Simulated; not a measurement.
# Si3Ti2Ag, PBE: a self-consistent calculation at fixed positions

Program: an electronic-structure code (development build), plane waves with its own PAW datasets. The cell is a known structure type with other elements put in, then strained and with its atoms displaced. It was generated, and needn't be a real material.

## Input

Lengths are in Å, energies in eV and positions fractional. Keys for the starting density, mixing and convergence are left out.

```yaml
crystal:
  lattice:
    - [3.526138, 0.030416, -0.024043]
    - [0.030416, 3.584586, 0.007465]
    - [-0.052969, 0.016446, 7.843787]
  atoms:
    - { symbol: Si, position: [0.983066, 0.520506, 0.38252] }
    - { symbol: Si, position: [0.524781, 0.986512, 0.593796] }
    - { symbol: Ti, position: [0.959854, 0.448067, 0.706856] }
    - { symbol: Ti, position: [0.463626, 0.030844, 0.243233] }
    - { symbol: Si, position: [0.508653, 0.524019, 0.982807] }
    - { symbol: Ag, position: [0.003844, 0.97306, 3.7e-05] }
kpoints:
  mp_grid: { grid: [5, 5, 3], shift: [0.0, 0.0, 0.5] }
magnetization:
  spin_polarized: false
scf:
  occupations: { method: fermi_dirac }
  lower_state_search: "off"
hamiltonian:
  pseudopotentials: { kind: paw }
  xc: pbe
basis:
  ecutwfc: 420
```

## Result

- Free energy: -14496.4234 eV per cell, -2416.0706 eV per atom (its zero depends on the PAW datasets)
- Energy extrapolated to zero smearing: -14496.3221 eV per cell
- Valence electrons: 55
- k-points at the start of the run: 38
- Spin: not polarised

Electrons near each atom are the smooth valence density's integral over a sphere (radii in Å: Si 1.40, Ti 1.40, Ag 1.40). The spheres may overlap, only waves up to 11 Å⁻¹ are summed, and the values aren't ionic charges.

| Atom | Electrons |
|---|---|
| Si 1 | 3.24 |
| Si 2 | 3.31 |
| Ti 3 | 10.98 |
| Ti 4 | 10.97 |
| Si 5 | 3.57 |
| Ag 6 | 18.49 |

Long-wave Fourier components of the smooth valence density, as its integral over the cell times exp(-iG·r), in electrons:

| h k l | d, Å | Re | Im |
|---|---|---|---|
| 0 0 1 | 7.843 | 13.3 | -0.43 |
| 0 0 2 | 3.922 | 1.26 | -4.80 |
| 0 1 0 | 3.584 | 12.5 | -1.27 |
| 1 0 0 | 3.526 | 12.3 | 0.41 |
| 0 1 1 | 3.265 | 14.9 | -10.3 |
| 0 1 -1 | 3.255 | 13.0 | 16.0 |
| 1 0 -1 | 3.232 | 13.4 | -14.0 |
| 1 0 1 | 3.199 | 5.96 | 11.7 |
| 0 1 2 | 2.651 | 8.38 | 6.31 |
| 0 1 -2 | 2.640 | 10.9 | 3.84 |
| 1 0 -2 | 2.640 | 10.7 | 1.47 |
| 0 0 3 | 2.614 | 16.3 | 2.31 |
| 1 0 2 | 2.604 | 12.1 | -1.77 |
| 1 1 0 | 2.535 | -1.17 | -2.11 |

This state isn't known to be the ground state.
